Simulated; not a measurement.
# O7Ce2Si2, r2SCAN: a self-consistent calculation at fixed positions

Program: an electronic-structure code (development build), plane waves with its own PAW datasets. The cell is a known structure type with other elements put in, at an estimated volume. It was generated, and needn't be a real material.

## Input

Lengths are in Å, energies in eV and positions fractional. Keys for the starting density, mixing and convergence are left out.

```yaml
crystal:
  lattice:
    - [3.401917, 4.445562, 0.0]
    - [3.401917, -4.445562, 0.0]
    - [1.082775, 0.0, -4.777426]
  atoms:
    - { symbol: O, position: [0.3934, 0.0782, 0.7863] }
    - { symbol: O, position: [0.9218, 0.6066, 0.2137] }
    - { symbol: O, position: [0.6066, 0.9218, 0.2137] }
    - { symbol: O, position: [0.0782, 0.3934, 0.7863] }
    - { symbol: O, position: [0.0, 0.0, 0.5] }
    - { symbol: O, position: [0.3934, 0.3934, 0.2792] }
    - { symbol: O, position: [0.6066, 0.6066, 0.7208] }
    - { symbol: Ce, position: [0.30944, 0.69056, 0.0] }
    - { symbol: Ce, position: [0.69056, 0.30944, 0.0] }
    - { symbol: Si, position: [0.22379, 0.22379, 0.59156] }
    - { symbol: Si, position: [0.77621, 0.77621, 0.40844] }
kpoints:
  mp_grid: { grid: [4, 4, 4], shift: [0.0, 0.0, 0.0] }
magnetization:
  spin_polarized: false
scf:
  occupations: { method: gaussian, width: 0.0332 }
  lower_state_search: standard
hamiltonian:
  pseudopotentials: { kind: paw }
  xc: r2scan
basis:
  ecutwfc: 500
```

## Result

- Free energy: -18452.7208 eV per cell, -1677.5201 eV per atom (its zero depends on the PAW datasets)
- Energy extrapolated to zero smearing: -18452.7165 eV per cell
- Valence electrons: 74
- k-points at the start of the run: 24
- Spin: not polarised

Electrons near each atom are the smooth valence density's integral over a sphere (radii in Å: O 0.95, Ce 1.40, Si 1.40). The spheres may overlap, only waves up to 11 Å⁻¹ are summed, and the values aren't ionic charges.

| Atom | Electrons |
|---|---|
| O 1 | 5.89 |
| O 2 | 5.89 |
| O 3 | 5.89 |
| O 4 | 5.89 |
| O 5 | 5.93 |
| O 6 | 5.92 |
| O 7 | 5.92 |
| Ce 8 | 9.75 |
| Ce 9 | 9.75 |
| Si 10 | 6.04 |
| Si 11 | 6.04 |

Long-wave Fourier components of the smooth valence density, as the integral over the cell of the density times exp(-iG·r), in electrons:

| h k l | d, Å | Re | Im |
|---|---|---|---|
| 0 1 0 | 5.318 | -7.53 | 0.00 |
| 1 0 0 | 5.318 | -7.53 | 0.00 |
| 0 0 1 | 4.777 | 9.78 | 0.00 |
| 1 -1 0 | 4.446 | 0.47 | 0.00 |
| 0 1 1 | 3.915 | -2.32 | 0.00 |
| 1 0 1 | 3.915 | -2.32 | 0.00 |
| 1 1 0 | 3.318 | -3.34 | 0.00 |
| 0 1 -1 | 3.277 | -12.9 | 0.00 |
| 1 0 -1 | 3.277 | -12.9 | 0.00 |
| 1 -1 1 | 3.255 | -17.8 | 0.00 |
| 1 -1 -1 | 3.255 | -17.8 | 0.00 |
| 1 1 1 | 3.060 | 14.4 | 0.00 |
| 1 -2 0 | 2.706 | 3.30 | 0.00 |
| 2 -1 0 | 2.706 | 3.30 | 0.00 |

This state isn't known to be the ground state. Spin polarisation was switched off, and a magnetic state may lie much lower.
